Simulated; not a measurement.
# Te8P4, r2SCAN: a self-consistent calculation at fixed positions

Program: an electronic-structure code (development build), plane waves with its own PAW datasets. The cell is a known structure type with other elements put in, at an estimated volume. It was generated, and needn't be a real material.

## Input

Lengths are in Å, energies in eV and positions fractional. Keys for the starting density, mixing and convergence are left out.

```yaml
crystal:
  lattice:
    - [6.321598, 0.0, 0.0]
    - [0.0, 3.464396, 0.0]
    - [-0.945533, 0.0, 13.809267]
  atoms:
    - { symbol: Te, position: [0.5568, 0.75, 0.3516] }
    - { symbol: Te, position: [0.4432, 0.25, 0.6484] }
    - { symbol: Te, position: [0.5888, 0.25, 0.1045] }
    - { symbol: Te, position: [0.4112, 0.75, 0.8955] }
    - { symbol: Te, position: [0.097, 0.75, 0.1486] }
    - { symbol: Te, position: [0.903, 0.25, 0.8514] }
    - { symbol: P, position: [0.3181, 0.75, 0.5066] }
    - { symbol: P, position: [0.6819, 0.25, 0.4934] }
    - { symbol: Te, position: [0.0563, 0.25, 0.3955] }
    - { symbol: Te, position: [0.9437, 0.75, 0.6045] }
    - { symbol: P, position: [0.1833, 0.25, 0.0074] }
    - { symbol: P, position: [0.8167, 0.75, 0.9926] }
kpoints:
  mp_grid: { grid: [3, 5, 2], shift: [0.5, 0.0, 0.5] }
magnetization:
  spin_polarized: false
scf:
  occupations: { method: methfessel_paxton, width: 0.2176 }
  lower_state_search: "off"
hamiltonian:
  pseudopotentials: { kind: paw }
  xc: r2scan
basis:
  ecutwfc: 500
```

## Result

- Free energy: -58988.9147 eV per cell, -4915.7429 eV per atom (its zero depends on the PAW datasets)
- Energy extrapolated to zero smearing: -58988.9081 eV per cell
- Valence electrons: 148
- k-points at the start of the run: 9
- Spin: not polarised

Electrons near each atom are the smooth valence density's integral over a sphere (radii in Å: Te 1.40, P 1.39). The spheres may overlap, only waves up to 11 Å⁻¹ are summed, and the values aren't ionic charges.

| Atom | Electrons |
|---|---|
| Te 1 | 14.06 |
| Te 2 | 14.06 |
| Te 3 | 14.03 |
| Te 4 | 14.03 |
| Te 5 | 14.06 |
| Te 6 | 14.06 |
| P 7 | 4.42 |
| P 8 | 4.42 |
| Te 9 | 14.04 |
| Te 10 | 14.04 |
| P 11 | 4.42 |
| P 12 | 4.42 |

Long-wave Fourier components of the smooth valence density, as its integral over the cell times exp(-iG·r), in electrons:

| h k l | d, Å | Re | Im |
|---|---|---|---|
| 0 0 1 | 13.809 | -0.03 | 0.00 |
| 0 0 2 | 6.905 | 14.1 | 0.00 |
| 1 0 0 | 6.307 | -0.81 | 0.00 |
| 1 0 -1 | 5.891 | -2.06 | 0.00 |
| 1 0 1 | 5.594 | -5.77 | 0.00 |
| 1 0 -2 | 4.824 | 3.17 | 0.00 |
| 0 0 3 | 4.603 | -0.04 | 0.00 |
| 1 0 2 | 4.506 | -0.50 | 0.00 |
| 1 0 -3 | 3.845 | -19.4 | 0.00 |
| 1 0 3 | 3.603 | -14.9 | 0.00 |
| 0 0 4 | 3.452 | -62.4 | 0.00 |
| 0 1 1 | 3.360 | 7.50 | 0.00 |
| 0 1 -1 | 3.360 | -7.50 | 0.00 |
| 2 0 0 | 3.153 | 39.6 | 0.00 |

This state isn't known to be the ground state.
